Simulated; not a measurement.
# WPt, PBE with spin-orbit coupling: a self-consistent calculation at fixed positions

Program: an electronic-structure code (development build), plane waves with its own PAW datasets. The cell is a known structure type with other elements put in, at an estimated volume. It was generated, and needn't be a real material.

## Input

Lengths are in Å, energies in eV and positions fractional. Keys for the starting density, mixing and convergence are left out.

```yaml
crystal:
  lattice:
    - [3.185043, 0.0, 0.0]
    - [-1.592522, 2.758329, 0.0]
    - [0.0, 0.0, 3.15342]
  atoms:
    - { symbol: W, position: [0.0, 0.0, 0.0], spin: 1, spin_axis: [0.0, 0.0, 1.0] }
    - { symbol: Pt, position: [0.3333, 0.6667, 0.5] }
kpoints:
  mp_grid: { grid: [6, 6, 6], shift: [0.0, 0.0, 0.5] }
magnetization:
  noncollinear: true
  spin_orbit: true
scf:
  occupations: { method: gaussian, width: 0.0832 }
hamiltonian:
  pseudopotentials: { kind: paw_fr }
  xc: pbe
basis:
  ecutwfc: 420
```

## Result

- Free energy: -22963.7053 eV per cell, -11481.8526 eV per atom (its zero depends on the PAW datasets)
- Energy extrapolated to zero smearing: -22963.7021 eV per cell
- Valence electrons: 32
- k-points at the start of the run: 63
- Spin: spinor wavefunctions, with every site's spin moment under 0.01 μB

Electrons near each atom are the smooth valence density's integral over a sphere (radii in Å: W 1.40, Pt 1.40). The spheres may overlap, only waves up to 11 Å⁻¹ are summed, and the values aren't ionic charges.

| Atom | Electrons |
|---|---|
| W 1 | 13.36 |
| Pt 2 | 18.05 |

Long-wave Fourier components of the smooth valence density, as its integral over the cell times exp(-iG·r), in electrons:

| h k l | d, Å | Re | Im |
|---|---|---|---|
| 0 0 1 | 3.153 | -3.49 | 0.00 |
| 1 -1 0 | 2.758 | 1.66 | 8.63 |
| 1 0 0 | 2.758 | 1.66 | -8.64 |
| 0 1 0 | 2.758 | 1.66 | 8.64 |
| 1 -1 1 | 2.076 | 7.60 | -5.84 |
| 1 -1 -1 | 2.076 | 7.60 | -5.84 |
| 1 0 1 | 2.076 | 7.60 | 5.84 |
| 1 0 -1 | 2.076 | 7.60 | 5.84 |
| 0 1 1 | 2.076 | 7.60 | -5.84 |
| 0 1 -1 | 2.076 | 7.60 | -5.84 |
| 2 -1 0 | 1.593 | 6.08 | 0.00 |
| 1 -2 0 | 1.593 | 6.08 | 0.00 |
| 1 1 0 | 1.593 | 6.08 | 0.00 |
| 0 0 2 | 1.577 | 5.89 | 0.00 |

This state isn't known to be the ground state.
